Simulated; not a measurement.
# O8As2Dy2, PBE: a self-consistent calculation at fixed positions

Program: an electronic-structure code (development build), plane waves with its own PAW datasets. The cell is strained, with displaced atoms. It was generated, and needn't be a real material.

## Input

Lengths are in Å, energies in eV and positions fractional. Keys for the starting density, mixing and convergence are left out.

```yaml
crystal:
  lattice:
    - [-3.478817, 3.455997, 3.113518]
    - [3.496144, -3.437021, 3.11167]
    - [3.49651, 3.454713, -3.092257]
  atoms:
    - { symbol: O, position: [0.517629, 0.355294, 0.209363] }
    - { symbol: O, position: [0.06773, 0.395947, 0.335233] }
    - { symbol: O, position: [0.156007, 0.321169, 0.818087] }
    - { symbol: O, position: [0.061511, 0.767813, 0.666989] }
    - { symbol: O, position: [0.232223, 0.902796, 0.301564] }
    - { symbol: O, position: [0.659513, 0.491666, 0.805705] }
    - { symbol: O, position: [0.587781, 0.893338, 0.657134] }
    - { symbol: O, position: [0.674968, 0.8564, 0.179548] }
    - { symbol: As, position: [0.49684, 0.499695, 0.017327] }
    - { symbol: As, position: [0.258387, 0.776346, 0.513167] }
    - { symbol: Dy, position: [0.97791, 0.999504, 0.981718] }
    - { symbol: Dy, position: [0.739251, 0.241186, 0.463135] }
kpoints:
  mp_grid: { grid: [4, 4, 4], shift: [0.5, 0.5, 0.0] }
magnetization:
  spin_polarized: false
scf:
  occupations: { method: fermi_dirac }
  lower_state_search: "off"
hamiltonian:
  pseudopotentials: { kind: paw }
  xc: pbe
basis:
  ecutwfc: 420
```

## Result

- Free energy: -35459.1101 eV per cell, -2954.9258 eV per atom (its zero depends on the PAW datasets)
- Energy extrapolated to zero smearing: -35458.2908 eV per cell
- Valence electrons: 118
- k-points at the start of the run: 32
- Spin: not polarised

Electrons near each atom are the smooth valence density's integral over a sphere (radii in Å: O 0.95, As 1.40, Dy 1.40). The spheres may overlap, only waves up to 11 Å⁻¹ are summed, and the values aren't ionic charges.

| Atom | Electrons |
|---|---|
| O 1 | 5.99 |
| O 2 | 5.78 |
| O 3 | 5.90 |
| O 4 | 5.87 |
| O 5 | 5.91 |
| O 6 | 5.74 |
| O 7 | 5.97 |
| O 8 | 5.87 |
| As 9 | 17.52 |
| As 10 | 17.65 |
| Dy 11 | 17.94 |
| Dy 12 | 18.04 |

Long-wave Fourier components of the smooth valence density, as its integral over the cell times exp(-iG·r), in electrons:

| h k l | d, Å | Re | Im |
|---|---|---|---|
| 0 0 1 | 4.928 | -2.15 | -2.87 |
| 1 -1 0 | 4.903 | 2.03 | 0.99 |
| 0 1 0 | 4.662 | 3.88 | -0.59 |
| 1 0 0 | 4.639 | 0.22 | 4.39 |
| 1 0 -1 | 4.637 | -0.94 | -3.61 |
| 0 1 -1 | 4.611 | 4.39 | -1.16 |
| 1 -1 -1 | 3.496 | 55.3 | -1.12 |
| 1 -1 1 | 3.455 | 54.7 | 8.13 |
| 1 1 -1 | 3.112 | -0.18 | 5.55 |
| 0 1 1 | 2.802 | -8.74 | -2.10 |
| 1 -2 0 | 2.787 | -8.51 | 6.40 |
| 1 0 1 | 2.787 | 1.02 | 7.49 |
| 1 0 -2 | 2.785 | 2.48 | -8.21 |
| 2 -1 -1 | 2.782 | -2.49 | -5.69 |

This state isn't known to be the ground state.
